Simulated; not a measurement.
# Tm2Cl4, PBE +U: a self-consistent calculation at fixed positions

Program: an electronic-structure code (development build), plane waves with its own PAW datasets. The cell is a known structure type with other elements put in, at an estimated volume. It was generated, and needn't be a real material.

## Input

Lengths are in Å, energies in eV and positions fractional. Keys for the starting density, mixing and convergence are left out.

```yaml
crystal:
  lattice:
    - [3.2545658, 3.2545658, 0.0]
    - [-3.2545658, 3.2545658, 0.0]
    - [0.0, 0.0, 6.50913161]
  atoms:
    - { symbol: Tm, position: [0.0, 0.0, 0.0], spin: 1.0 }
    - { symbol: Tm, position: [0.5, 0.5, 0.5], spin: 1.0 }
    - { symbol: Cl, position: [0.5, 0.0, 0.25] }
    - { symbol: Cl, position: [0.0, 0.5, 0.75] }
    - { symbol: Cl, position: [0.5, 0.0, 0.75] }
    - { symbol: Cl, position: [0.0, 0.5, 0.25] }
kpoints:
  mp_grid: { grid: [4, 4, 3], shift: [0.5, 0.5, 0.5] }
magnetization:
  spin_polarized: true
scf:
  occupations: { method: fermi_dirac, width: 0.0591 }
hamiltonian:
  pseudopotentials: { kind: paw }
  xc: pbe
  hubbard:
    projectors: all-electron-ortho-atomic
    sites: [{ species: Tm, l: f, u_eff: 6.56 }]
basis:
  ecutwfc: 420
```

## Result

- Free energy: -30153.7148 eV per cell, -5025.6191 eV per atom (its zero depends on the PAW datasets)
- Energy extrapolated to zero smearing: -30153.7148 eV per cell
- Valence electrons: 74
- k-points at the start of the run: 6
- Spin: collinear
- Total spin moment of the cell: about 2.0 μB

Electrons near each atom are the smooth valence density's integral over a sphere (radii in Å: Tm 1.40, Cl 1.28). The spheres may overlap, only waves up to 11 Å⁻¹ are summed, and the values aren't ionic charges. The spin moments are the program's own, from other spheres that don't overlap.

| Atom | Electrons | Spin moment, μB |
|---|---|---|
| Tm 1 | 20.85 | 1.00 |
| Tm 2 | 20.85 | 1.00 |
| Cl 3 | 6.32 | 0.00 |
| Cl 4 | 6.32 | 0.00 |
| Cl 5 | 6.32 | 0.00 |
| Cl 6 | 6.32 | 0.00 |

Long-wave Fourier components of the smooth valence density, as the integral over the cell of the density times exp(-iG·r), in electrons:

| h k l | d, Å | Re | Im |
|---|---|---|---|
| 0 1 1 | 3.758 | 35.5 | 0.00 |
| 0 1 -1 | 3.758 | 35.5 | 0.00 |
| 1 0 1 | 3.758 | 35.5 | 0.00 |
| 1 0 -1 | 3.758 | 35.5 | 0.00 |
| 0 0 2 | 3.255 | 17.4 | 0.00 |
| 1 1 0 | 3.255 | 17.4 | 0.00 |
| 1 -1 0 | 3.255 | 17.4 | 0.00 |
| 1 1 2 | 2.301 | 35.3 | 0.00 |
| 1 1 -2 | 2.301 | 35.3 | 0.00 |
| 1 -1 2 | 2.301 | 35.3 | 0.00 |
| 1 -1 -2 | 2.301 | 35.3 | 0.00 |
| 0 2 0 | 2.301 | 35.3 | 0.00 |
| 2 0 0 | 2.301 | 35.3 | 0.00 |
| 0 1 3 | 1.963 | 23.1 | 0.00 |

This state isn't known to be the ground state. An open f shell has many self-consistent states, and a run often ends in a higher one.
